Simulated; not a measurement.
# CsC2O2, r2SCAN: a self-consistent calculation at fixed positions

Program: an electronic-structure code (development build), plane waves with its own PAW datasets. The system is an isolated atom, molecule or cluster in a periodic box.

## Input

Lengths are in Å, energies in eV and positions fractional. Keys for the starting density, mixing and convergence are left out.

```yaml
crystal:
  lattice:
    - [18.565455, 0.0, 0.0]
    - [0.0, 18.565455, 0.0]
    - [0.0, 0.0, 18.565455]
  atoms:
    - { symbol: Cs, position: [0.5, 0.5, 0.5] }
    - { symbol: C, position: [0.640036353, 0.5, 0.597147492] }
    - { symbol: O, position: [0.690931491, 0.5, 0.632455002] }
    - { symbol: C, position: [0.359963647, 0.5, 0.597147492] }
    - { symbol: O, position: [0.309068509, 0.5, 0.632455002] }
kpoints:
  mp_grid: { grid: [1, 1, 1], shift: [0.0, 0.0, 0.0] }
magnetization:
  spin_polarized: true
scf:
  occupations: { method: fermi_dirac, width: 0.097 }
hamiltonian:
  pseudopotentials: { kind: paw }
  xc: r2scan
basis:
  ecutwfc: 500
```

## Result

- Free energy: -7322.3727 eV per cell, -1464.4745 eV per atom (its zero depends on the PAW datasets)
- Energy extrapolated to zero smearing: -7322.3310 eV per cell
- Valence electrons: 29
- k-points at the start of the run: 1
- Spin: collinear
- Total spin moment of the cell: about 1.0 μB

Electrons near each atom are the smooth valence density's integral over a sphere (radii in Å: Cs 1.40, C 1.06, O 0.95). The spheres may overlap, only waves up to 11 Å⁻¹ are summed, and the values aren't ionic charges. The spin moments are the program's own, from other spheres that don't overlap.

| Atom | Electrons | Spin moment, μB |
|---|---|---|
| Cs 1 | 6.68 | 0.02 |
| C 2 | 4.70 | 0.05 |
| O 3 | 6.00 | 0.05 |
| C 4 | 4.70 | 0.05 |
| O 5 | 6.00 | 0.05 |

Long-wave Fourier components of the smooth valence density, as its integral over the cell times exp(-iG·r), in electrons:

| h k l | d, Å | Re | Im |
|---|---|---|---|
| 0 0 1 | 18.566 | -23.0 | 13.7 |
| 0 1 0 | 18.566 | -28.5 | 0.00 |
| 1 0 0 | 18.566 | -17.8 | 0.00 |
| 0 1 1 | 13.128 | 22.7 | -13.5 |
| 0 1 -1 | 13.128 | 22.7 | 13.5 |
| 1 0 1 | 13.128 | 15.1 | -6.21 |
| 1 0 -1 | 13.128 | 15.1 | 6.21 |
| 1 1 0 | 13.128 | 17.5 | 0.00 |
| 1 -1 0 | 13.128 | 17.5 | 0.00 |
| 1 1 1 | 10.719 | -14.8 | 6.12 |
| 1 1 -1 | 10.719 | -14.8 | -6.12 |
| 1 -1 1 | 10.719 | -14.8 | 6.12 |
| 1 -1 -1 | 10.719 | -14.8 | -6.12 |
| 0 0 2 | 9.283 | 9.09 | -19.0 |

This state isn't known to be the ground state.
